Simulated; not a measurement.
# ThAu2In, a composed functional: a self-consistent calculation at fixed positions

Program: an electronic-structure code (development build), plane waves with its own PAW datasets. The cell is a known structure type with other elements put in, at an estimated volume, with no exact symmetry. It was generated, and needn't be a real material.

## Input

Lengths are in Å, energies in eV and positions fractional. Keys for the starting density, mixing and convergence are left out.

```yaml
crystal:
  lattice:
    - [0.00621138, 3.39256786, 3.48220139]
    - [3.43339968, -0.05069565, 3.53910842]
    - [3.46570271, 3.48177793, -0.08299869]
  atoms:
    - { symbol: Th, position: [0.484633, 0.486001, 0.513411] }
    - { symbol: Au, position: [0.233773, 0.218875, 0.264536] }
    - { symbol: Au, position: [0.741159, 0.705433, 0.767986] }
    - { symbol: In, position: [0.034543, 0.004751, 0.96722] }
kpoints:
  mp_grid: { grid: [5, 5, 5], shift: [0.5, 0.0, 0.5] }
magnetization:
  spin_polarized: false
scf:
  occupations: { method: fermi_dirac, width: 0.0295 }
  lower_state_search: "off"
hamiltonian:
  pseudopotentials: { kind: paw }
  xc: { exchange: rpbe, correlation: pbe }
basis:
  ecutwfc: 420
```

## Result

- Free energy: -45186.8855 eV per cell, -11296.7214 eV per atom (its zero depends on the PAW datasets)
- Energy extrapolated to zero smearing: -45186.8822 eV per cell
- Valence electrons: 63
- k-points at the start of the run: 63
- Spin: not polarised

Electrons near each atom are the smooth valence density's integral over a sphere (radii in Å: Th 1.40, Au 1.40, In 1.40). The spheres may overlap, only waves up to 11 Å⁻¹ are summed, and the values aren't ionic charges.

| Atom | Electrons |
|---|---|
| Th 1 | 8.64 |
| Au 2 | 18.02 |
| Au 3 | 18.03 |
| In 4 | 11.57 |

Long-wave Fourier components of the smooth valence density, as its integral over the cell times exp(-iG·r), in electrons:

| h k l | d, Å | Re | Im |
|---|---|---|---|
| 0 0 1 | 4.103 | 3.30 | 2.44 |
| 0 1 0 | 4.052 | 2.04 | -1.10 |
| 1 1 1 | 3.977 | 3.51 | -0.92 |
| 1 0 0 | 3.967 | 3.73 | -2.53 |
| 1 1 0 | 3.550 | -11.9 | -9.47 |
| 1 0 1 | 3.460 | -12.8 | 0.58 |
| 0 1 1 | 3.446 | -12.7 | -2.06 |
| 0 1 -1 | 2.529 | 27.1 | 5.50 |
| 1 0 -1 | 2.482 | 26.9 | 1.33 |
| 1 2 1 | 2.464 | 25.5 | 8.32 |
| 1 1 2 | 2.455 | 27.2 | 3.18 |
| 2 1 1 | 2.430 | 25.9 | 4.30 |
| 1 -1 0 | 2.429 | 26.6 | -4.07 |
| 1 1 -1 | 2.160 | 2.88 | -2.88 |

This state isn't known to be the ground state.
